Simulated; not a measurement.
# Sb2NdCo2, r2SCAN: a self-consistent calculation at fixed positions

Program: an electronic-structure code (development build), plane waves with its own PAW datasets. The cell is a known structure type with other elements put in, at an estimated volume. It was generated, and needn't be a real material.

## Input

Lengths are in Å, energies in eV and positions fractional. Keys for the starting density, mixing and convergence are left out.

```yaml
crystal:
  lattice:
    - [0.0, 4.27436072, 0.0]
    - [4.27436072, 0.0, 0.0]
    - [2.13718036, 2.13718036, -4.92870124]
  atoms:
    - { symbol: Sb, position: [0.375, 0.375, 0.25] }
    - { symbol: Sb, position: [0.625, 0.625, 0.75] }
    - { symbol: Nd, position: [0.0, 0.0, 0.0] }
    - { symbol: Co, position: [0.75, 0.25, 0.5] }
    - { symbol: Co, position: [0.25, 0.75, 0.5] }
kpoints:
  mp_grid: { grid: [5, 5, 4], shift: [0.0, 0.0, 0.0] }
magnetization:
  spin_polarized: false
scf:
  occupations: { method: fermi_dirac }
hamiltonian:
  pseudopotentials: { kind: paw }
  xc: r2scan
basis:
  ecutwfc: 500
```

## Result

- Free energy: -30604.7480 eV per cell, -6120.9496 eV per atom (its zero depends on the PAW datasets)
- Energy extrapolated to zero smearing: -30604.5333 eV per cell
- Valence electrons: 78
- k-points at the start of the run: 51 (the crystal's symmetry wasn't imposed)
- Spin: not polarised

Electrons near each atom are the smooth valence density's integral over a sphere (radii in Å: Sb 1.40, Nd 1.40, Co 1.39). The spheres may overlap, only waves up to 11 Å⁻¹ are summed, and the values aren't ionic charges.

| Atom | Electrons |
|---|---|
| Sb 1 | 13.67 |
| Sb 2 | 13.67 |
| Nd 3 | 11.58 |
| Co 4 | 16.98 |
| Co 5 | 16.98 |

Long-wave Fourier components of the smooth valence density, as its integral over the cell times exp(-iG·r), in electrons:

| h k l | d, Å | Re | Im |
|---|---|---|---|
| 0 0 1 | 4.929 | -20.1 | 0.00 |
| 0 1 0 | 3.922 | -6.51 | 0.00 |
| 0 1 1 | 3.922 | -6.51 | 0.00 |
| 1 0 0 | 3.922 | -6.51 | 0.00 |
| 1 0 1 | 3.922 | -6.51 | 0.00 |
| 1 1 1 | 3.022 | -1.07 | 0.00 |
| 1 -1 0 | 3.022 | -1.07 | 0.00 |
| 0 1 2 | 2.605 | 16.4 | 0.00 |
| 0 1 -1 | 2.605 | 16.4 | 0.00 |
| 1 0 2 | 2.605 | 16.4 | 0.00 |
| 1 0 -1 | 2.605 | 16.4 | 0.00 |
| 1 1 0 | 2.577 | 28.5 | 0.00 |
| 1 1 2 | 2.577 | 28.5 | 0.00 |
| 1 -1 1 | 2.577 | 28.5 | 0.00 |

This state isn't known to be the ground state.
